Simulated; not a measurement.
# Si2Cu2Lu2, a composed functional: a self-consistent calculation at fixed positions

Program: an electronic-structure code (development build), plane waves with its own PAW datasets. The cell is strained, with displaced atoms. It was generated, and needn't be a real material.

## Input

Lengths are in Å, energies in eV and positions fractional. Keys for the starting density, mixing and convergence are left out.

```yaml
crystal:
  lattice:
    - [2.137265, 3.640364, -0.030019]
    - [-1.955464, 3.535401, -0.082772]
    - [0.089924, -0.111004, 7.321633]
  atoms:
    - { symbol: Si, position: [0.376629, 0.315115, 0.752892], spin: 0.0 }
    - { symbol: Si, position: [0.597397, 0.686143, 0.279651], spin: 0.0 }
    - { symbol: Cu, position: [0.261561, 0.338667, 0.261711], spin: 1.0 }
    - { symbol: Cu, position: [0.60956, 0.68159, 0.736936], spin: 1.0 }
    - { symbol: Lu, position: [0.948307, 0.953052, 0.998119], spin: 0.0 }
    - { symbol: Lu, position: [0.915228, 0.126694, 0.48383], spin: 0.0 }
kpoints:
  mp_grid: { grid: [3, 3, 2], shift: [0, 0, 0] }
magnetization:
  spin_polarized: true
scf:
  occupations: { method: fermi_dirac, width: 0.0577 }
hamiltonian:
  pseudopotentials: { kind: paw }
  xc:
    exchange: pbe
    correlation: pbe
    exx: [{ coeff: 0.215, omega: 0.499 }, { coeff: 0.116 }]
basis:
  ecutwfc: 420
```

## Result

The hybrid ran on the mesh above. Its free energy and density were then corrected to a 5×5×3 mesh, by adding the change that a PBE run showed between the two meshes.

- Free energy: -43985.7900 eV per cell, -7330.9650 eV per atom (its zero depends on the PAW datasets)
- Valence electrons: 96
- k-points at the start of the run: 10
- Spin: collinear
- Total spin moment of the cell: about -0.1 μB

Electrons near each atom are the smooth valence density's integral over a sphere (radii in Å: Si 1.40, Cu 1.40, Lu 1.40). The spheres may overlap, only waves up to 11 Å⁻¹ are summed, and the values aren't ionic charges. The spin moments are the program's own, from other spheres that don't overlap.

| Atom | Electrons | Spin moment, μB |
|---|---|---|
| Si 1 | 3.69 | 0.00 |
| Si 2 | 3.64 | 0.00 |
| Cu 3 | 18.93 | -0.01 |
| Cu 4 | 19.00 | 0.00 |
| Lu 5 | 22.81 | -0.01 |
| Lu 6 | 23.06 | -0.01 |

Long-wave Fourier components of the smooth valence density, as the integral over the cell of the density times exp(-iG·r), in electrons:

| h k l | d, Å | Re | Im |
|---|---|---|---|
| 0 0 1 | 7.317 | -3.28 | -2.02 |
| 0 0 2 | 3.659 | 3.02 | 4.81 |
| 1 0 0 | 3.632 | 18.2 | 9.78 |
| 1 1 0 | 3.583 | 15.9 | 0.01 |
| 0 1 0 | 3.474 | 14.8 | -6.99 |
| 1 0 1 | 3.263 | -19.2 | -15.1 |
| 1 1 -1 | 3.259 | -21.6 | 9.41 |
| 1 0 -1 | 3.244 | 24.8 | 8.57 |
| 0 1 -1 | 3.186 | 31.0 | 16.7 |
| 1 1 1 | 3.178 | 18.7 | 22.3 |
| 0 1 1 | 3.094 | -19.3 | 17.7 |
| 1 1 -2 | 2.602 | 44.7 | 7.90 |
| 1 0 2 | 2.587 | 41.6 | 22.1 |
| 0 1 -2 | 2.568 | 32.9 | -9.30 |

This state isn't known to be the ground state. The atoms' spin moments are those before the correction to the finer mesh.
